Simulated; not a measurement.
# CaAl2Ge2, r2SCAN: a self-consistent calculation at fixed positions

Program: an electronic-structure code (development build), plane waves with its own PAW datasets. The cell is a known structure type with other elements put in, then strained and with its atoms displaced. It was generated, and needn't be a real material.

## Input

Lengths are in Å, energies in eV and positions fractional. Keys for the starting density, mixing and convergence are left out.

```yaml
crystal:
  lattice:
    - [2.135646, 3.637523, -0.014082]
    - [-2.125475, 3.631651, -0.045067]
    - [0.053605, -0.059079, 7.276258]
  atoms:
    - { symbol: Ca, position: [0.995454, 0.970634, 0.003251] }
    - { symbol: Al, position: [0.304893, 0.371018, 0.63916] }
    - { symbol: Al, position: [0.677354, 0.649947, 0.357929] }
    - { symbol: Ge, position: [0.308504, 0.303825, 0.269667] }
    - { symbol: Ge, position: [0.681486, 0.662772, 0.747137] }
kpoints:
  mp_grid: { grid: [5, 5, 3], shift: [0.0, 0.0, 0.5] }
magnetization:
  spin_polarized: false
scf:
  occupations: { method: fermi_dirac, width: 0.0474 }
  lower_state_search: "off"
hamiltonian:
  pseudopotentials: { kind: paw }
  xc: r2scan
basis:
  ecutwfc: 500
```

## Result

- Free energy: -11510.2882 eV per cell, -2302.0576 eV per atom (its zero depends on the PAW datasets)
- Energy extrapolated to zero smearing: -11510.2858 eV per cell
- Valence electrons: 44
- k-points at the start of the run: 38
- Spin: not polarised

Electrons near each atom are the smooth valence density's integral over a sphere (radii in Å: Ca 1.40, Al 1.40, Ge 1.40). The spheres may overlap, only waves up to 11 Å⁻¹ are summed, and the values aren't ionic charges.

| Atom | Electrons |
|---|---|
| Ca 1 | 8.42 |
| Al 2 | 2.02 |
| Al 3 | 2.02 |
| Ge 4 | 13.22 |
| Ge 5 | 13.18 |

Long-wave Fourier components of the smooth valence density, as its integral over the cell times exp(-iG·r), in electrons:

| h k l | d, Å | Re | Im |
|---|---|---|---|
| 0 0 1 | 7.275 | 4.04 | -0.09 |
| 1 0 0 | 3.680 | -2.70 | -0.12 |
| 0 1 0 | 3.671 | -4.09 | 0.28 |
| 0 0 2 | 3.638 | -15.2 | 1.98 |
| 1 1 0 | 3.634 | -8.82 | -0.59 |
| 0 1 -1 | 3.305 | 24.6 | 4.26 |
| 1 0 1 | 3.290 | -11.1 | 0.53 |
| 1 0 -1 | 3.278 | 24.7 | 1.90 |
| 1 1 -1 | 3.272 | -6.93 | -1.32 |
| 0 1 1 | 3.250 | -10.6 | 0.00 |
| 1 1 1 | 3.230 | 21.3 | 2.48 |
| 0 1 -2 | 2.611 | 10.3 | 2.16 |
| 1 0 2 | 2.593 | 13.7 | -0.76 |
| 1 1 -2 | 2.592 | 17.6 | 4.51 |

This state isn't known to be the ground state.
